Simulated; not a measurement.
# ReBr6Sc2, r2SCAN: a self-consistent calculation at fixed positions

Program: an electronic-structure code (development build), plane waves with its own PAW datasets. The cell is a known structure type with other elements put in, at an estimated volume. It was generated, and needn't be a real material.

## Input

Lengths are in Å, energies in eV and positions fractional. Keys for the starting density, mixing and convergence are left out.

```yaml
crystal:
  lattice:
    - [0.0, 5.01115583, 5.01115583]
    - [5.01115583, 0.0, 5.01115583]
    - [5.01115583, 5.01115583, 0.0]
  atoms:
    - { symbol: Re, position: [0.0, 0.0, 0.0] }
    - { symbol: Br, position: [0.761, 0.239, 0.239] }
    - { symbol: Br, position: [0.239, 0.761, 0.239] }
    - { symbol: Br, position: [0.239, 0.761, 0.761] }
    - { symbol: Br, position: [0.761, 0.239, 0.761] }
    - { symbol: Br, position: [0.239, 0.239, 0.761] }
    - { symbol: Br, position: [0.761, 0.761, 0.239] }
    - { symbol: Sc, position: [0.25, 0.25, 0.25] }
    - { symbol: Sc, position: [0.75, 0.75, 0.75] }
kpoints:
  mp_grid: { grid: [3, 3, 3], shift: [0.0, 0.0, 0.0] }
magnetization:
  spin_polarized: false
scf:
  occupations: { method: tetrahedron }
  lower_state_search: "off"
hamiltonian:
  pseudopotentials: { kind: paw }
  xc: r2scan
basis:
  ecutwfc: 500
```

## Result

- Free energy: -31921.7114 eV per cell, -3546.8568 eV per atom (its zero depends on the PAW datasets)
- Valence electrons: 79
- k-points at the start of the run: 4
- Spin: not polarised

Electrons near each atom are the smooth valence density's integral over a sphere (radii in Å: Re 1.40, Br 1.40, Sc 1.40). The spheres may overlap, only waves up to 11 Å⁻¹ are summed, and the values aren't ionic charges.

| Atom | Electrons |
|---|---|
| Re 1 | 14.18 |
| Br 2 | 6.23 |
| Br 3 | 6.23 |
| Br 4 | 6.23 |
| Br 5 | 6.23 |
| Br 6 | 6.23 |
| Br 7 | 6.23 |
| Sc 8 | 9.09 |
| Sc 9 | 9.09 |

Long-wave Fourier components of the smooth valence density, as its integral over the cell times exp(-iG·r), in electrons:

| h k l | d, Å | Re | Im |
|---|---|---|---|
| 0 0 1 | 5.786 | 14.8 | 0.00 |
| 0 1 0 | 5.786 | 14.8 | 0.00 |
| 1 0 0 | 5.786 | 14.8 | 0.00 |
| 1 1 1 | 5.786 | 14.8 | 0.00 |
| 0 1 1 | 5.011 | 5.52 | 0.00 |
| 1 0 1 | 5.011 | 5.52 | 0.00 |
| 1 1 0 | 5.011 | 5.52 | 0.00 |
| 0 1 -1 | 3.543 | 16.3 | 0.00 |
| 1 0 -1 | 3.543 | 16.3 | 0.00 |
| 1 1 2 | 3.543 | 16.3 | 0.00 |
| 1 2 1 | 3.543 | 16.3 | 0.00 |
| 1 -1 0 | 3.543 | 16.3 | 0.00 |
| 2 1 1 | 3.543 | 16.3 | 0.00 |
| 0 1 2 | 3.022 | 8.03 | 0.00 |

This state isn't known to be the ground state.
